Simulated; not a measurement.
# Sr2CsTeO6, PBEsol: a self-consistent calculation at fixed positions

Program: an electronic-structure code (development build), plane waves with its own PAW datasets. The cell is a known structure type with other elements put in, at an estimated volume. It was generated, and needn't be a real material.

## Input

Lengths are in Å, energies in eV and positions fractional. Keys for the starting density, mixing and convergence are left out.

```yaml
crystal:
  lattice:
    - [6.128925, 0.0, 0.0]
    - [-3.064463, 5.307813, 0.0]
    - [-3.064463, 1.769271, 5.469663]
  atoms:
    - { symbol: Sr, position: [0.29, 0.71, 0.87] }
    - { symbol: Sr, position: [0.76, 0.24, 0.28] }
    - { symbol: Cs, position: [0.993, 0.007, 0.979] }
    - { symbol: Te, position: [0.5, 0.5, 0.5] }
    - { symbol: O, position: [0.126, 0.278, 0.231] }
    - { symbol: O, position: [0.722, 0.617, 0.231] }
    - { symbol: O, position: [0.383, 0.874, 0.231] }
    - { symbol: O, position: [0.228, 0.386, 0.728] }
    - { symbol: O, position: [0.614, 0.114, 0.728] }
    - { symbol: O, position: [0.886, 0.772, 0.728] }
kpoints:
  mp_grid: { grid: [4, 4, 4], shift: [0.0, 0.0, 0.0] }
magnetization:
  spin_polarized: false
scf:
  occupations: { method: cold, width: 0.2311 }
  lower_state_search: "off"
hamiltonian:
  pseudopotentials: { kind: paw }
  xc: pbesol
basis:
  ecutwfc: 420
```

## Result

- Free energy: -22833.1038 eV per cell, -2283.3104 eV per atom (its zero depends on the PAW datasets)
- Energy extrapolated to zero smearing: -22833.1032 eV per cell
- Valence electrons: 81
- k-points at the start of the run: 14
- Spin: not polarised

Electrons near each atom are the smooth valence density's integral over a sphere (radii in Å: Sr 1.40, Cs 1.40, Te 1.40, O 0.95). The spheres may overlap, only waves up to 11 Å⁻¹ are summed, and the values aren't ionic charges.

| Atom | Electrons |
|---|---|
| Sr 1 | 8.18 |
| Sr 2 | 8.19 |
| Cs 3 | 6.79 |
| Te 4 | 13.66 |
| O 5 | 5.51 |
| O 6 | 5.51 |
| O 7 | 5.51 |
| O 8 | 5.49 |
| O 9 | 5.49 |
| O 10 | 5.49 |

Long-wave Fourier components of the smooth valence density, as its integral over the cell times exp(-iG·r), in electrons:

| h k l | d, Å | Re | Im |
|---|---|---|---|
| 0 0 1 | 5.470 | -3.41 | -1.20 |
| 1 0 0 | 5.050 | -8.47 | 0.00 |
| 0 1 0 | 5.050 | -8.47 | 0.00 |
| 1 -1 -1 | 5.050 | -8.47 | 0.00 |
| 1 0 -1 | 4.457 | 8.18 | -6.89 |
| 1 -1 0 | 4.457 | 8.18 | 6.89 |
| 0 1 1 | 4.457 | 8.18 | 6.89 |
| 0 1 -1 | 3.246 | 17.1 | 3.86 |
| 1 0 1 | 3.246 | 17.1 | -3.86 |
| 1 -1 -2 | 3.246 | 17.1 | 3.86 |
| 1 1 0 | 3.064 | 9.05 | 0.28 |
| 1 -2 -1 | 3.064 | 9.05 | 0.28 |
| 2 -1 -1 | 3.064 | 9.05 | -0.28 |
| 0 1 2 | 2.791 | -8.61 | 3.08 |

This state isn't known to be the ground state.
